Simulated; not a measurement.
# OsH2, a composed functional: a self-consistent calculation at fixed positions

Program: an electronic-structure code (development build), plane waves with its own PAW datasets. The system is an isolated atom, molecule or cluster in a periodic box.

## Input

Lengths are in Å, energies in eV and positions fractional. Keys for the starting density, mixing and convergence are left out.

```yaml
crystal:
  lattice:
    - [14.813869, 0.0, 0.0]
    - [0.0, 14.813869, 0.0]
    - [0.0, 0.0, 14.813869]
  atoms:
    - { symbol: Os, position: [0.5, 0.5, 0.5], spin: 2 }
    - { symbol: H, position: [0.5, 0.5, 0.612628919] }
    - { symbol: H, position: [0.5, 0.5, 0.387371081] }
kpoints:
  mp_grid: { grid: [1, 1, 1], shift: [0, 0, 0] }
magnetization:
  spin_polarized: true
scf:
  occupations: { method: fermi_dirac }
hamiltonian:
  pseudopotentials: { kind: paw }
  xc:
    exchange: hjs_pbesol
    correlation: pbesol
    exx: { coeff: 0.158, omega: 0.211 }
basis:
  ecutwfc: 420
```

## Result

- Free energy: -11296.7297 eV per cell, -3765.5766 eV per atom (its zero depends on the PAW datasets)
- Valence electrons: 18
- Spin: collinear
- Total spin moment of the cell: about 4.0 μB

Electrons near each atom are the smooth valence density's integral over a sphere (radii in Å: Os 1.40, H 0.66). The spheres may overlap, only waves up to 11 Å⁻¹ are summed, and the values aren't ionic charges. The spin moments are the program's own, from other spheres that don't overlap.

| Atom | Electrons | Spin moment, μB |
|---|---|---|
| Os 1 | 14.31 | 1.31 |
| H 2 | 0.71 | -0.01 |
| H 3 | 0.71 | -0.01 |

Long-wave Fourier components of the smooth valence density, as its integral over the cell times exp(-iG·r), in electrons:

| h k l | d, Å | Re | Im |
|---|---|---|---|
| 0 0 1 | 14.814 | -16.9 | 0.00 |
| 0 1 0 | 14.814 | -17.6 | 0.00 |
| 1 0 0 | 14.814 | -17.6 | 0.00 |
| 0 1 1 | 10.475 | 16.5 | 0.00 |
| 0 1 -1 | 10.475 | 16.5 | 0.00 |
| 1 0 1 | 10.475 | 16.5 | 0.00 |
| 1 0 -1 | 10.475 | 16.5 | 0.00 |
| 1 1 0 | 10.475 | 17.1 | 0.00 |
| 1 -1 0 | 10.475 | 17.2 | 0.00 |
| 1 1 1 | 8.553 | -16.1 | 0.00 |
| 1 1 -1 | 8.553 | -16.1 | 0.00 |
| 1 -1 1 | 8.553 | -16.1 | 0.00 |
| 1 -1 -1 | 8.553 | -16.1 | 0.00 |
| 0 0 2 | 7.407 | 14.2 | 0.00 |

This state isn't known to be the ground state.
